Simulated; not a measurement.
# Ti3O12Ba4, PBE +U: a self-consistent calculation at fixed positions

Program: an electronic-structure code (development build), plane waves with its own PAW datasets. The cell is a crystal's, with a point defect. It was generated, and needn't be a real material.

## Input

Lengths are in Å, energies in eV and positions fractional. Keys for the starting density, mixing and convergence are left out.

```yaml
crystal:
  lattice:
    - [4.00494653, 4.00494653, 0.0]
    - [-4.00494653, 4.00494653, 0.0]
    - [0.0, 0.0, 8.00989306]
  atoms:
    - { symbol: Ti, position: [0.0, 0.0, 0.5] }
    - { symbol: Ti, position: [0.5, 0.5, 0.0] }
    - { symbol: Ti, position: [0.5, 0.5, 0.5] }
    - { symbol: O, position: [0.25, 0.75, 0.0], spin: 1.0 }
    - { symbol: O, position: [0.25, 0.75, 0.5] }
    - { symbol: O, position: [0.75, 0.25, 0.0] }
    - { symbol: O, position: [0.75, 0.25, 0.5] }
    - { symbol: O, position: [0.25, 0.25, 0.0] }
    - { symbol: O, position: [0.25, 0.25, 0.5] }
    - { symbol: O, position: [0.75, 0.75, 0.0] }
    - { symbol: O, position: [0.75, 0.75, 0.5] }
    - { symbol: O, position: [0.0, 0.0, 0.25] }
    - { symbol: O, position: [0.0, 0.0, 0.75] }
    - { symbol: O, position: [0.5, 0.5, 0.25] }
    - { symbol: O, position: [0.5, 0.5, 0.75] }
    - { symbol: Ba, position: [0.5, 0.0, 0.25] }
    - { symbol: Ba, position: [0.5, 0.0, 0.75] }
    - { symbol: Ba, position: [0.0, 0.5, 0.25] }
    - { symbol: Ba, position: [0.0, 0.5, 0.75] }
kpoints:
  mp_grid: { grid: [3, 3, 3], shift: [0.0, 0.0, 0.5] }
magnetization:
  spin_polarized: true
scf:
  occupations: { method: gaussian, width: 0.016 }
hamiltonian:
  pseudopotentials: { kind: paw }
  xc: pbe
  hubbard:
    projectors: all-electron-ortho-atomic
    sites: [{ species: O, l: p, u_eff: 6.96 }]
basis:
  ecutwfc: 420
total_charge: -3
```

## Result

- Free energy: -38066.7199 eV per cell, -2003.5116 eV per atom (its zero depends on the PAW datasets)
- Energy extrapolated to zero smearing: -38066.7199 eV per cell
- Valence electrons: 151
- k-points at the start of the run: 8
- Spin: collinear
- Total spin moment of the cell: about 1.0 μB

Electrons near each atom are the smooth valence density's integral over a sphere (radii in Å: Ti 1.40, O 0.95, Ba 1.40). The spheres may overlap, only waves up to 11 Å⁻¹ are summed, and the values aren't ionic charges. The spin moments are the program's own, from other spheres that don't overlap.

| Atom | Electrons | Spin moment, μB |
|---|---|---|
| Ti 1 | 11.67 | -0.01 |
| Ti 2 | 11.70 | -0.21 |
| Ti 3 | 11.62 | -0.01 |
| O 4 | 5.60 | 0.52 |
| O 5 | 5.84 | 0.00 |
| O 6 | 5.60 | 0.52 |
| O 7 | 5.84 | 0.00 |
| O 8 | 5.72 | 0.04 |
| O 9 | 5.84 | 0.00 |
| O 10 | 5.72 | 0.04 |
| O 11 | 5.84 | 0.00 |
| O 12 | 5.71 | 0.01 |
| O 13 | 5.71 | 0.01 |
| O 14 | 5.84 | 0.01 |
| O 15 | 5.84 | 0.01 |
| Ba 16 | 7.48 | 0.00 |
| Ba 17 | 7.48 | 0.00 |
| Ba 18 | 7.48 | 0.00 |
| Ba 19 | 7.48 | 0.00 |

Long-wave Fourier components of the smooth valence density, as its integral over the cell times exp(-iG·r), in electrons:

| h k l | d, Å | Re | Im |
|---|---|---|---|
| 0 0 1 | 8.010 | -10.5 | 0.00 |
| 0 1 0 | 5.664 | -9.64 | 0.00 |
| 1 0 0 | 5.664 | -9.64 | 0.00 |
| 0 1 1 | 4.625 | -9.13 | 0.00 |
| 0 1 -1 | 4.625 | -9.13 | 0.00 |
| 1 0 1 | 4.625 | -9.13 | 0.00 |
| 1 0 -1 | 4.625 | -9.13 | 0.00 |
| 0 0 2 | 4.005 | 25.6 | 0.00 |
| 1 1 0 | 4.005 | 25.5 | 0.00 |
| 1 -1 0 | 4.005 | 26.1 | 0.00 |
| 1 1 1 | 3.582 | -8.18 | 0.00 |
| 1 1 -1 | 3.582 | -8.18 | 0.00 |
| 1 -1 1 | 3.582 | -7.64 | 0.00 |
| 1 -1 -1 | 3.582 | -7.64 | 0.00 |

This state isn't known to be the ground state.
